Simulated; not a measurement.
# Ge2Mg4Os, PBEsol with spin-orbit coupling: a self-consistent calculation at fixed positions

Program: an electronic-structure code (development build), plane waves with its own PAW datasets. The cell is a crystal's, with a point defect. It was generated, and needn't be a real material.

## Input

Lengths are in Å, energies in eV and positions fractional. Keys for the starting density, mixing and convergence are left out.

```yaml
crystal:
  lattice:
    - [-3.227464, -0.057406, 3.310397]
    - [3.252095, 0.097883, 3.335028]
    - [0.15529, 6.740521, 0.040477]
  atoms:
    - { symbol: Ge, position: [0.977239, 0.024161, 0.986078] }
    - { symbol: Ge, position: [0.474144, 0.489983, 0.49627] }
    - { symbol: Mg, position: [0.000631, 0.530613, 0.26455] }
    - { symbol: Mg, position: [0.497707, 0.031476, 0.734843] }
    - { symbol: Mg, position: [0.992292, 0.505651, 0.746063] }
    - { symbol: Mg, position: [0.505413, 0.998781, 0.242041] }
    - { symbol: Os, position: [0.934763, 0.962542, 0.517442], spin: 2, spin_axis: [0.02303, 0.99972, 0.006] }
kpoints:
  mp_grid: { grid: [4, 4, 3], shift: [0.5, 0.5, 0.5] }
magnetization:
  noncollinear: true
  spin_orbit: true
scf:
  occupations: { method: gaussian, width: 0.0764 }
hamiltonian:
  pseudopotentials: { kind: paw_fr }
  xc: pbesol
basis:
  ecutwfc: 420
```

## Result

- Free energy: -27434.0009 eV per cell, -3919.1430 eV per atom (its zero depends on the PAW datasets)
- Energy extrapolated to zero smearing: -27433.9942 eV per cell
- Valence electrons: 84
- k-points at the start of the run: 48
- Spin: spinor wavefunctions, with every site's spin moment under 0.01 μB

Electrons near each atom are the smooth valence density's integral over a sphere (radii in Å: Ge 1.40, Mg 1.40, Os 1.40). The spheres may overlap, only waves up to 11 Å⁻¹ are summed, and the values aren't ionic charges.

| Atom | Electrons |
|---|---|
| Ge 1 | 12.86 |
| Ge 2 | 12.87 |
| Mg 3 | 8.97 |
| Mg 4 | 9.10 |
| Mg 5 | 9.04 |
| Mg 6 | 8.93 |
| Os 7 | 14.72 |

Long-wave Fourier components of the smooth valence density, as its integral over the cell times exp(-iG·r), in electrons:

| h k l | d, Å | Re | Im |
|---|---|---|---|
| 0 0 1 | 6.734 | -15.7 | 2.40 |
| 0 1 0 | 4.654 | 12.2 | 0.76 |
| 1 0 0 | 4.621 | 11.6 | 5.37 |
| 0 1 1 | 3.906 | 14.1 | -1.56 |
| 1 0 -1 | 3.856 | 11.6 | -3.53 |
| 1 0 1 | 3.766 | 10.1 | 1.25 |
| 0 1 -1 | 3.755 | 8.73 | -5.60 |
| 0 0 2 | 3.367 | 0.95 | -1.12 |
| 1 1 0 | 3.322 | -1.10 | 11.3 |
| 1 -1 0 | 3.237 | 0.47 | 2.44 |
| 1 1 1 | 2.994 | -5.93 | -6.66 |
| 1 -1 -1 | 2.973 | -8.74 | -1.01 |
| 1 1 -1 | 2.966 | -5.53 | -9.29 |
| 1 -1 1 | 2.865 | -7.05 | 2.10 |

This state isn't known to be the ground state.
